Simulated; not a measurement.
# Ce2As2Cd2O2, PBE +U: a self-consistent calculation at fixed positions

Program: an electronic-structure code (development build), plane waves with its own PAW datasets. The cell is strained, with displaced atoms. It was generated, and needn't be a real material.

## Input

Lengths are in Å, energies in eV and positions fractional. Keys for the starting density, mixing and convergence are left out.

```yaml
crystal:
  lattice:
    - [4.186803, -0.05359, -0.02038]
    - [-0.05359, 4.278333, -0.003661]
    - [-0.044603, -0.008012, 9.026742]
  atoms:
    - { symbol: Ce, position: [0.218489, 0.267624, 0.178637] }
    - { symbol: Ce, position: [0.686693, 0.742958, 0.859356] }
    - { symbol: As, position: [0.23181, 0.236908, 0.694373] }
    - { symbol: As, position: [0.749587, 0.791526, 0.295748] }
    - { symbol: Cd, position: [0.770789, 0.249194, 0.484531] }
    - { symbol: Cd, position: [0.25704, 0.697615, 0.518737] }
    - { symbol: O, position: [0.722165, 0.227937, 0.009767] }
    - { symbol: O, position: [0.216067, 0.829484, 0.006588] }
kpoints:
  mp_grid: { grid: [4, 4, 2], shift: [0.0, 0.5, 0.5] }
magnetization:
  spin_polarized: false
scf:
  occupations: { method: gaussian, width: 0.0554 }
hamiltonian:
  pseudopotentials: { kind: paw }
  xc: pbe
  hubbard:
    projectors: all-electron-ortho-atomic
    sites: [{ species: Ce, l: f, u_eff: 2.55 }]
basis:
  ecutwfc: 420
```

## Result

- Free energy: -40511.1516 eV per cell, -5063.8939 eV per atom (its zero depends on the PAW datasets)
- Energy extrapolated to zero smearing: -40511.1396 eV per cell
- Valence electrons: 106
- k-points at the start of the run: 16
- Spin: not polarised

Electrons near each atom are the smooth valence density's integral over a sphere (radii in Å: Ce 1.40, As 1.40, Cd 1.40, O 0.95). The spheres may overlap, only waves up to 11 Å⁻¹ are summed, and the values aren't ionic charges.

| Atom | Electrons |
|---|---|
| Ce 1 | 9.21 |
| Ce 2 | 9.18 |
| As 3 | 14.11 |
| As 4 | 14.11 |
| Cd 5 | 18.88 |
| Cd 6 | 18.87 |
| O 7 | 5.55 |
| O 8 | 5.57 |

Eigenvalues of the Hubbard occupation matrices (for one spin):

- Ce 1 4f: 0.01 0.01 0.02 0.02 0.02 0.03 0.43
- Ce 2 4f: 0.01 0.01 0.02 0.02 0.02 0.03 0.43

Long-wave Fourier components of the smooth valence density, as its integral over the cell times exp(-iG·r), in electrons:

| h k l | d, Å | Re | Im |
|---|---|---|---|
| 0 0 1 | 9.026 | -23.6 | -1.86 |
| 0 0 2 | 4.513 | 16.9 | -1.49 |
| 0 1 0 | 4.277 | 1.19 | -1.84 |
| 1 0 0 | 4.186 | 1.59 | -0.44 |
| 0 1 -1 | 3.868 | -1.21 | 4.67 |
| 0 1 1 | 3.862 | 14.1 | 0.06 |
| 1 0 -1 | 3.812 | -17.7 | 3.84 |
| 1 0 1 | 3.783 | 12.6 | -0.27 |
| 0 1 -2 | 3.107 | 11.2 | -1.68 |
| 0 1 2 | 3.102 | -18.9 | 2.10 |
| 1 0 -2 | 3.084 | 26.0 | 4.09 |
| 1 0 2 | 3.054 | -25.3 | -1.48 |
| 1 -1 0 | 3.030 | -5.46 | 9.60 |
| 0 0 3 | 3.009 | -8.59 | 4.17 |

This state isn't known to be the ground state.
